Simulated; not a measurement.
# Ba2Co2As2Cl2, r2SCAN: a self-consistent calculation at fixed positions

Program: an electronic-structure code (development build), plane waves with its own PAW datasets. The cell is a known structure type with other elements put in, at an estimated volume. It was generated, and needn't be a real material.

## Input

Lengths are in Å, energies in eV and positions fractional. Keys for the starting density, mixing and convergence are left out.

```yaml
crystal:
  lattice:
    - [4.374312, 0.0, 0.0]
    - [0.0, 4.374312, 0.0]
    - [0.0, 0.0, 9.119257]
  atoms:
    - { symbol: Ba, position: [0.25, 0.25, 0.13964] }
    - { symbol: Ba, position: [0.75, 0.75, 0.86036] }
    - { symbol: Co, position: [0.75, 0.25, 0.5] }
    - { symbol: Co, position: [0.25, 0.75, 0.5] }
    - { symbol: As, position: [0.25, 0.25, 0.65602] }
    - { symbol: As, position: [0.75, 0.75, 0.34398] }
    - { symbol: Cl, position: [0.75, 0.25, 0.0] }
    - { symbol: Cl, position: [0.25, 0.75, 0.0] }
kpoints:
  mp_grid: { grid: [4, 4, 2], shift: [0.0, 0.0, 0.0] }
magnetization:
  spin_polarized: false
scf:
  occupations: { method: methfessel_paxton, width: 0.0372 }
  lower_state_search: "off"
hamiltonian:
  pseudopotentials: { kind: paw }
  xc: r2scan
basis:
  ecutwfc: 500
```

## Result

- Free energy: -34090.3747 eV per cell, -4261.2968 eV per atom (its zero depends on the PAW datasets)
- Energy extrapolated to zero smearing: -34090.3743 eV per cell
- Valence electrons: 98
- k-points at the start of the run: 12
- Spin: not polarised

Electrons near each atom are the smooth valence density's integral over a sphere (radii in Å: Ba 1.40, Co 1.39, As 1.40, Cl 1.28). The spheres may overlap, only waves up to 11 Å⁻¹ are summed, and the values aren't ionic charges.

| Atom | Electrons |
|---|---|
| Ba 1 | 7.72 |
| Ba 2 | 7.72 |
| Co 3 | 16.25 |
| Co 4 | 16.25 |
| As 5 | 13.99 |
| As 6 | 13.99 |
| Cl 7 | 6.68 |
| Cl 8 | 6.68 |

Long-wave Fourier components of the smooth valence density, as its integral over the cell times exp(-iG·r), in electrons:

| h k l | d, Å | Re | Im |
|---|---|---|---|
| 0 0 1 | 9.119 | -24.7 | 0.00 |
| 0 0 2 | 4.560 | 28.2 | 0.00 |
| 0 1 1 | 3.944 | 11.6 | 0.00 |
| 0 1 -1 | 3.944 | -11.6 | 0.00 |
| 1 0 1 | 3.944 | 11.6 | 0.00 |
| 1 0 -1 | 3.944 | -11.6 | 0.00 |
| 0 1 2 | 3.157 | -26.6 | 0.00 |
| 0 1 -2 | 3.157 | 26.6 | 0.00 |
| 1 0 2 | 3.157 | -26.6 | 0.00 |
| 1 0 -2 | 3.157 | 26.6 | 0.00 |
| 1 1 0 | 3.093 | 5.17 | 0.00 |
| 1 -1 0 | 3.093 | -5.17 | 0.00 |
| 0 0 3 | 3.040 | -4.28 | 0.00 |
| 1 1 1 | 2.929 | -11.2 | 0.00 |

This state isn't known to be the ground state.
